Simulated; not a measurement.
# MoPt2, BLYP +U with spin-orbit coupling: a self-consistent calculation at fixed positions

Program: an electronic-structure code (development build), plane waves with its own PAW datasets. The cell is strained, with displaced atoms. It was generated, and needn't be a real material.

## Input

Lengths are in Å, energies in eV and positions fractional. Keys for the starting density, mixing and convergence are left out.

```yaml
crystal:
  lattice:
    - [0.002169, 0.015812, 3.968126]
    - [2.765175, -0.004217, 0.001523]
    - [1.375182, 4.183886, -1.966666]
  atoms:
    - { symbol: Mo, position: [0.005481, 0.020307, 0.003096] }
    - { symbol: Pt, position: [0.361414, 0.618468, 0.723217] }
    - { symbol: Pt, position: [0.630081, 0.361205, 0.296828] }
kpoints:
  mp_grid: { grid: [5, 7, 4], shift: [0.5, 0.0, 0.5] }
magnetization:
  noncollinear: true
  spin_orbit: true
scf:
  occupations: { method: fermi_dirac }
hamiltonian:
  pseudopotentials: { kind: paw_fr }
  xc: blyp
  hubbard:
    projectors: all-electron-ortho-atomic
    sites: [{ species: Mo, l: d, u_eff: 3.81 }]
basis:
  ecutwfc: 420
```

## Result

- Free energy: -30133.7905 eV per cell, -10044.5968 eV per atom (its zero depends on the PAW datasets)
- Energy extrapolated to zero smearing: -30133.7540 eV per cell
- Valence electrons: 50
- k-points at the start of the run: 70
- Spin: spinor wavefunctions, with every site's spin moment under 0.01 μB

Electrons near each atom are the smooth valence density's integral over a sphere (radii in Å: Mo 1.40, Pt 1.40). The spheres may overlap, only waves up to 11 Å⁻¹ are summed, and the values aren't ionic charges.

| Atom | Electrons |
|---|---|
| Mo 1 | 12.85 |
| Pt 2 | 17.31 |
| Pt 3 | 17.29 |

Eigenvalues of the Hubbard occupation matrices (spin and orbital together):

- Mo 1 4d: 0.45 0.45 0.48 0.48 0.50 0.50 0.59 0.59 0.65 0.65

Long-wave Fourier components of the smooth valence density, as its integral over the cell times exp(-iG·r), in electrons:

| h k l | d, Å | Re | Im |
|---|---|---|---|
| 0 0 1 | 4.194 | 3.85 | 0.20 |
| 1 0 0 | 3.598 | -7.56 | -0.76 |
| 1 0 -1 | 3.576 | -5.25 | -1.43 |
| 0 1 0 | 2.628 | -6.51 | -1.69 |
| 0 1 1 | 2.624 | -3.80 | -0.98 |
| 1 0 1 | 2.294 | 19.4 | -0.80 |
| 1 0 -2 | 2.277 | 19.8 | 2.24 |
| 1 1 0 | 2.270 | 20.7 | 0.54 |
| 1 -1 -1 | 2.268 | 20.6 | 0.99 |
| 0 0 2 | 2.097 | -7.55 | 1.38 |
| 1 -1 0 | 2.001 | 3.31 | 0.44 |
| 1 1 1 | 1.998 | 0.94 | -0.87 |
| 1 1 -1 | 1.994 | 1.86 | -0.99 |
| 1 -1 -2 | 1.989 | -0.39 | 0.14 |

A later search on this cell and these settings reached a state 1.2 meV per atom lower, so the state above isn't the ground state.
